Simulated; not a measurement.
# C, a composed functional: a self-consistent calculation at fixed positions

Program: an electronic-structure code (development build), plane waves with its own PAW datasets. The system is an isolated atom, molecule or cluster in a periodic box.

## Input

Lengths are in Å, energies in eV and positions fractional. Keys for the starting density, mixing and convergence are left out.

```yaml
crystal:
  lattice:
    - [9.024239, 0.0, 0.0]
    - [0.0, 8.563767, 0.0]
    - [0.0, 0.0, 8.967689]
  atoms:
    - { symbol: C, position: [0.5, 0.5, 0.5], spin: 1.0 }
kpoints:
  mp_grid: { grid: [1, 1, 1], shift: [0.0, 0.0, 0.0] }
magnetization:
  spin_polarized: true
scf:
  occupations: { method: gaussian, width: 0.0133 }
hamiltonian:
  pseudopotentials: { kind: paw }
  xc: { exchange: r2scan, correlation: pbe }
basis:
  ecutwfc: 500
total_charge: 1
```

## Result

- Free energy: -234.7106 eV per cell, -234.7106 eV per atom (its zero depends on the PAW datasets)
- Energy extrapolated to zero smearing: -234.7106 eV per cell
- Valence electrons: 3
- k-points at the start of the run: 1
- Spin: collinear
- Total spin moment of the cell: about 1.0 μB

Electrons near each atom are the smooth valence density's integral over a sphere (radii in Å: C 1.06). The spheres may overlap, only waves up to 11 Å⁻¹ are summed, and the values aren't ionic charges. The spin moments are the program's own, from other spheres that don't overlap.

| Atom | Electrons | Spin moment, μB |
|---|---|---|
| C 1 | 2.43 | 1.00 |

Long-wave Fourier components of the smooth valence density, as its integral over the cell times exp(-iG·r), in electrons:

| h k l | d, Å | Re | Im |
|---|---|---|---|
| 1 0 0 | 9.024 | -2.85 | 0.00 |
| 0 0 1 | 8.968 | -2.85 | 0.00 |
| 0 1 0 | 8.564 | -2.76 | 0.00 |
| 1 0 1 | 6.361 | 2.71 | 0.00 |
| 1 0 -1 | 6.361 | 2.71 | 0.00 |
| 1 1 0 | 6.212 | 2.63 | 0.00 |
| 1 -1 0 | 6.212 | 2.63 | 0.00 |
| 0 1 1 | 6.193 | 2.62 | 0.00 |
| 0 1 -1 | 6.193 | 2.62 | 0.00 |
| 1 1 1 | 5.106 | -2.50 | 0.00 |
| 1 1 -1 | 5.106 | -2.50 | 0.00 |
| 1 -1 1 | 5.106 | -2.50 | 0.00 |
| 1 -1 -1 | 5.106 | -2.50 | 0.00 |
| 2 0 0 | 4.512 | 2.46 | 0.00 |

This state isn't known to be the ground state.
